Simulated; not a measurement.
# HgSbF6, r2SCAN: a self-consistent calculation at fixed positions

Program: an electronic-structure code (development build), plane waves with its own PAW datasets. The cell is a known structure type with other elements put in, at an estimated volume, with no exact symmetry. It was generated, and needn't be a real material.

## Input

Lengths are in Å, energies in eV and positions fractional. Keys for the starting density, mixing and convergence are left out.

```yaml
crystal:
  lattice:
    - [0.03384832, 5.9729072, 0.08550357]
    - [6.06600849, 0.03384832, -0.01435841]
    - [3.06088208, 2.93814834, -4.64038228]
  atoms:
    - { symbol: Hg, position: [0.99631, 0.000824, 0.002351] }
    - { symbol: Sb, position: [0.497772, 0.492546, 0.00633] }
    - { symbol: F, position: [0.238251, 0.249737, 0.000435] }
    - { symbol: F, position: [0.247685, 0.751537, 0.999726] }
    - { symbol: F, position: [0.765209, 0.766286, 0.998604] }
    - { symbol: F, position: [0.759865, 0.249019, 0.993265] }
    - { symbol: F, position: [0.217566, 0.217783, 0.566618] }
    - { symbol: F, position: [0.794396, 0.78453, 0.431615] }
kpoints:
  mp_grid: { grid: [4, 4, 4], shift: [0.0, 0.5, 0.5] }
magnetization:
  spin_polarized: false
scf:
  occupations: { method: fermi_dirac }
  lower_state_search: "off"
hamiltonian:
  pseudopotentials: { kind: paw }
  xc: r2scan
basis:
  ecutwfc: 500
```

## Result

- Free energy: -25180.9205 eV per cell, -3147.6151 eV per atom (its zero depends on the PAW datasets)
- Energy extrapolated to zero smearing: -25180.8925 eV per cell
- Valence electrons: 77
- k-points at the start of the run: 32
- Spin: not polarised

Electrons near each atom are the smooth valence density's integral over a sphere (radii in Å: Hg 1.40, Sb 1.40, F 0.96). The spheres may overlap, only waves up to 11 Å⁻¹ are summed, and the values aren't ionic charges.

| Atom | Electrons |
|---|---|
| Hg 1 | 18.90 |
| Sb 2 | 12.58 |
| F 3 | 6.71 |
| F 4 | 6.71 |
| F 5 | 6.72 |
| F 6 | 6.74 |
| F 7 | 6.67 |
| F 8 | 6.68 |

Long-wave Fourier components of the smooth valence density, as its integral over the cell times exp(-iG·r), in electrons:

| h k l | d, Å | Re | Im |
|---|---|---|---|
| 0 1 1 | 5.100 | 8.55 | -0.41 |
| 1 0 0 | 5.098 | 9.53 | 0.08 |
| 0 1 0 | 5.077 | 8.30 | -0.65 |
| 1 0 1 | 4.969 | 8.39 | 0.35 |
| 0 0 1 | 4.675 | 40.9 | -0.42 |
| 1 1 1 | 4.279 | 38.7 | 0.44 |
| 1 -1 0 | 4.231 | 38.4 | 0.47 |
| 1 1 0 | 3.183 | 11.9 | 1.64 |
| 1 -1 -1 | 3.174 | 11.8 | 1.90 |
| 1 1 2 | 3.130 | 11.5 | 0.84 |
| 1 -1 1 | 3.101 | 11.2 | 0.24 |
| 0 2 1 | 3.033 | 10.3 | 0.92 |
| 2 0 1 | 2.985 | 10.1 | 0.00 |
| 1 0 -1 | 2.795 | -1.56 | 0.25 |

This state isn't known to be the ground state.
